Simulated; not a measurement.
# In2Mg4, a composed functional: a self-consistent calculation at fixed positions

Program: an electronic-structure code (development build), plane waves with its own PAW datasets. The cell is a known structure type with other elements put in, then strained and with its atoms displaced. It was generated, and needn't be a real material.

## Input

Lengths are in Å, energies in eV and positions fractional. Keys for the starting density, mixing and convergence are left out.

```yaml
crystal:
  lattice:
    - [4.78986, 0.065628, -0.038699]
    - [-2.338094, 4.03561, 0.122831]
    - [-0.048582, 0.150009, 6.060928]
  atoms:
    - { symbol: In, position: [0.334738, 0.632584, 0.238931] }
    - { symbol: In, position: [0.695937, 0.313296, 0.756723] }
    - { symbol: Mg, position: [0.30932, 0.669694, 0.725586] }
    - { symbol: Mg, position: [0.673354, 0.339834, 0.259116] }
    - { symbol: Mg, position: [0.021169, 0.043243, 0.982234] }
    - { symbol: Mg, position: [0.988597, 0.992223, 0.485329] }
kpoints:
  mp_grid: { grid: [4, 5, 3], shift: [0.0, 0.5, 0.0] }
magnetization:
  spin_polarized: false
scf:
  occupations: { method: cold, width: 0.0338 }
  lower_state_search: "off"
hamiltonian:
  pseudopotentials: { kind: paw }
  xc: { exchange: pbe, correlation: lda }
basis:
  ecutwfc: 420
```

## Result

- Free energy: -19050.2713 eV per cell, -3175.0452 eV per atom (its zero depends on the PAW datasets)
- Energy extrapolated to zero smearing: -19050.2716 eV per cell
- Valence electrons: 66
- k-points at the start of the run: 31
- Spin: not polarised

Electrons near each atom are the smooth valence density's integral over a sphere (radii in Å: In 1.40, Mg 1.40). The spheres may overlap, only waves up to 11 Å⁻¹ are summed, and the values aren't ionic charges.

| Atom | Electrons |
|---|---|
| In 1 | 11.73 |
| In 2 | 11.75 |
| Mg 3 | 9.13 |
| Mg 4 | 9.11 |
| Mg 5 | 8.99 |
| Mg 6 | 8.99 |

Long-wave Fourier components of the smooth valence density, as the integral over the cell of the density times exp(-iG·r), in electrons:

| h k l | d, Å | Re | Im |
|---|---|---|---|
| 0 0 1 | 6.054 | -0.65 | 0.11 |
| 1 0 0 | 4.177 | 1.31 | -0.08 |
| 1 -1 0 | 4.075 | -3.03 | 3.22 |
| 0 1 0 | 4.063 | -2.49 | -3.26 |
| 1 0 1 | 3.456 | -1.46 | 1.40 |
| 0 1 1 | 3.456 | 1.52 | 0.04 |
| 1 -1 -1 | 3.445 | -1.09 | 5.35 |
| 1 0 -1 | 3.421 | 1.65 | -3.42 |
| 1 -1 1 | 3.320 | 1.75 | -3.88 |
| 0 1 -1 | 3.298 | -1.33 | -5.77 |
| 0 0 2 | 3.027 | -15.2 | 1.14 |
| 0 1 2 | 2.489 | 29.2 | 3.30 |
| 1 -1 -2 | 2.478 | 23.0 | -3.21 |
| 1 0 2 | 2.464 | 19.2 | 2.37 |

This state isn't known to be the ground state.
